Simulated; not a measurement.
# O4F8Sb8, PBE: a self-consistent calculation at fixed positions

Program: an electronic-structure code (development build), plane waves with its own PAW datasets. The cell is a slab in vacuum. It was generated, and needn't be a real material.

## Input

Lengths are in Å, energies in eV and positions fractional. Keys for the starting density, mixing and convergence are left out.

```yaml
crystal:
  lattice:
    - [6.307888, 0.0, 0.0]
    - [0.711108, -5.979008, 0.0]
    - [0.0, 0.0, 27.27341901]
  atoms:
    - { symbol: O, position: [0.416908, 0.432277, 0.42345163] }
    - { symbol: O, position: [0.506777, 0.515623, 0.60951083] }
    - { symbol: O, position: [0.609279, 0.626469, 0.34765426] }
    - { symbol: O, position: [0.687943, 0.716636, 0.53665899] }
    - { symbol: F, position: [0.538788, 0.905198, 0.44518318] }
    - { symbol: F, position: [0.610865, 0.995507, 0.62702865] }
    - { symbol: F, position: [0.170417, 0.501878, 0.33641816] }
    - { symbol: F, position: [0.210306, 0.597657, 0.51971976] }
    - { symbol: F, position: [0.510133, 0.151153, 0.33415778] }
    - { symbol: F, position: [0.579482, 0.254398, 0.51516051] }
    - { symbol: F, position: [0.887246, 0.542163, 0.44087623] }
    - { symbol: F, position: [0.981616, 0.637679, 0.62756286] }
    - { symbol: Sb, position: [0.732779, 0.320686, 0.38831461] }
    - { symbol: Sb, position: [0.803726, 0.408942, 0.57254774] }
    - { symbol: Sb, position: [0.331726, 0.742859, 0.3892935] }
    - { symbol: Sb, position: [0.384138, 0.805361, 0.57335719] }
    - { symbol: Sb, position: [0.272303, 0.277623, 0.47771057] }
    - { symbol: Sb, position: [0.373024, 0.369921, 0.66407017] }
    - { symbol: Sb, position: [0.844681, 0.851356, 0.486084] }
    - { symbol: Sb, position: [0.919963, 0.941517, 0.66584223] }
kpoints:
  mp_grid: { grid: [3, 3, 1], shift: [0.5, 0.5, 0.0] }
magnetization:
  spin_polarized: false
scf:
  occupations: { method: fermi_dirac }
hamiltonian:
  pseudopotentials: { kind: paw }
  xc: pbe
basis:
  ecutwfc: 420
```

## Result

- Free energy: -60601.9885 eV per cell, -3030.0994 eV per atom (its zero depends on the PAW datasets)
- Energy extrapolated to zero smearing: -60601.8109 eV per cell
- Valence electrons: 200
- k-points at the start of the run: 5
- Spin: not polarised

Electrons near each atom are the smooth valence density's integral over a sphere (radii in Å: O 0.95, F 0.96, Sb 1.40). The spheres may overlap, only waves up to 11 Å⁻¹ are summed, and the values aren't ionic charges.

| Atom | Electrons |
|---|---|
| O 1 | 5.69 |
| O 2 | 5.75 |
| O 3 | 5.47 |
| O 4 | 5.75 |
| F 5 | 6.68 |
| F 6 | 6.65 |
| F 7 | 6.56 |
| F 8 | 6.67 |
| F 9 | 6.56 |
| F 10 | 6.67 |
| F 11 | 6.68 |
| F 12 | 6.67 |
| Sb 13 | 12.73 |
| Sb 14 | 12.90 |
| Sb 15 | 12.85 |
| Sb 16 | 12.94 |
| Sb 17 | 12.94 |
| Sb 18 | 13.01 |
| Sb 19 | 13.04 |
| Sb 20 | 12.86 |

Long-wave Fourier components of the smooth valence density, as its integral over the cell times exp(-iG·r), in electrons:

| h k l | d, Å | Re | Im |
|---|---|---|---|
| 0 0 1 | 27.273 | -157 | 8.24 |
| 0 0 2 | 13.637 | 61.2 | -7.04 |
| 0 0 3 | 9.091 | 17.9 | -2.07 |
| 0 0 4 | 6.818 | -36.9 | 9.02 |
| 1 0 0 | 6.264 | -29.8 | 8.41 |
| 1 0 1 | 6.105 | 19.3 | 1.62 |
| 1 0 -1 | 6.105 | 27.6 | -18.6 |
| 0 1 0 | 5.979 | -26.5 | 9.36 |
| 0 1 1 | 5.840 | 17.6 | -0.72 |
| 0 1 -1 | 5.840 | 25.7 | -19.0 |
| 1 0 2 | 5.692 | -1.77 | -3.08 |
| 1 0 -2 | 5.692 | -14.6 | 17.8 |
| 0 1 2 | 5.476 | -2.19 | 0.26 |
| 0 1 -2 | 5.476 | -16.6 | 18.4 |

This state isn't known to be the ground state.
